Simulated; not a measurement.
# SrSb2C6, a composed functional: a self-consistent calculation at fixed positions

Program: an electronic-structure code (development build), plane waves with its own PAW datasets. The cell is a known structure type with other elements put in, then strained and with its atoms displaced. It was generated, and needn't be a real material.

## Input

Lengths are in Å, energies in eV and positions fractional. Keys for the starting density, mixing and convergence are left out.

```yaml
crystal:
  lattice:
    - [2.561463, 4.35667, 0.246832]
    - [-2.692172, 4.432135, -0.092857]
    - [0.345713, 0.090474, 5.544687]
  atoms:
    - { symbol: Sr, position: [0.00184, 0.994931, 0.994526] }
    - { symbol: Sb, position: [0.326561, 0.345289, 0.50523] }
    - { symbol: Sb, position: [0.682168, 0.658915, 0.48724] }
    - { symbol: C, position: [0.397942, 0.638275, 0.295516] }
    - { symbol: C, position: [0.986501, 0.385719, 0.287365] }
    - { symbol: C, position: [0.639514, 0.982661, 0.318048] }
    - { symbol: C, position: [0.993885, 0.620224, 0.686008] }
    - { symbol: C, position: [0.597779, 0.387236, 0.696689] }
    - { symbol: C, position: [0.389066, 0.997611, 0.694578] }
kpoints:
  mp_grid: { grid: [4, 4, 3], shift: [0.5, 0.0, 0.0] }
magnetization:
  spin_polarized: false
scf:
  occupations: { method: fermi_dirac }
  lower_state_search: "off"
hamiltonian:
  pseudopotentials: { kind: paw }
  xc: { exchange: { pbe: 0.39, rpbe: 0.61 }, correlation: lyp }
basis:
  ecutwfc: 420
```

## Result

- Free energy: -17996.4545 eV per cell, -1999.6061 eV per atom (its zero depends on the PAW datasets)
- Energy extrapolated to zero smearing: -17996.3475 eV per cell
- Valence electrons: 64
- k-points at the start of the run: 24
- Spin: not polarised

Electrons near each atom are the smooth valence density's integral over a sphere (radii in Å: Sr 1.40, Sb 1.40, C 1.06). The spheres may overlap, only waves up to 11 Å⁻¹ are summed, and the values aren't ionic charges.

| Atom | Electrons |
|---|---|
| Sr 1 | 8.18 |
| Sb 2 | 14.71 |
| Sb 3 | 15.17 |
| C 4 | 3.74 |
| C 5 | 3.96 |
| C 6 | 3.90 |
| C 7 | 4.06 |
| C 8 | 3.80 |
| C 9 | 3.81 |

Long-wave Fourier components of the smooth valence density, as its integral over the cell times exp(-iG·r), in electrons:

| h k l | d, Å | Re | Im |
|---|---|---|---|
| 0 0 1 | 5.508 | -23.9 | -0.44 |
| 0 1 0 | 4.553 | -8.73 | 1.24 |
| 1 0 0 | 4.425 | -6.35 | 0.94 |
| 1 1 0 | 4.391 | -7.76 | 0.12 |
| 1 0 1 | 3.684 | 17.4 | -0.88 |
| 0 1 -1 | 3.679 | 16.0 | -0.84 |
| 1 1 1 | 3.497 | 14.5 | -0.39 |
| 1 1 -1 | 3.374 | 18.0 | -0.92 |
| 0 1 1 | 3.361 | 17.5 | -0.01 |
| 1 0 -1 | 3.255 | 12.7 | -0.53 |
| 0 0 2 | 2.754 | 10.4 | 0.54 |
| 1 -1 0 | 2.610 | 14.4 | -0.20 |
| 1 2 0 | 2.589 | 14.3 | -0.42 |
| 2 1 0 | 2.519 | 12.8 | -1.12 |

This state isn't known to be the ground state.
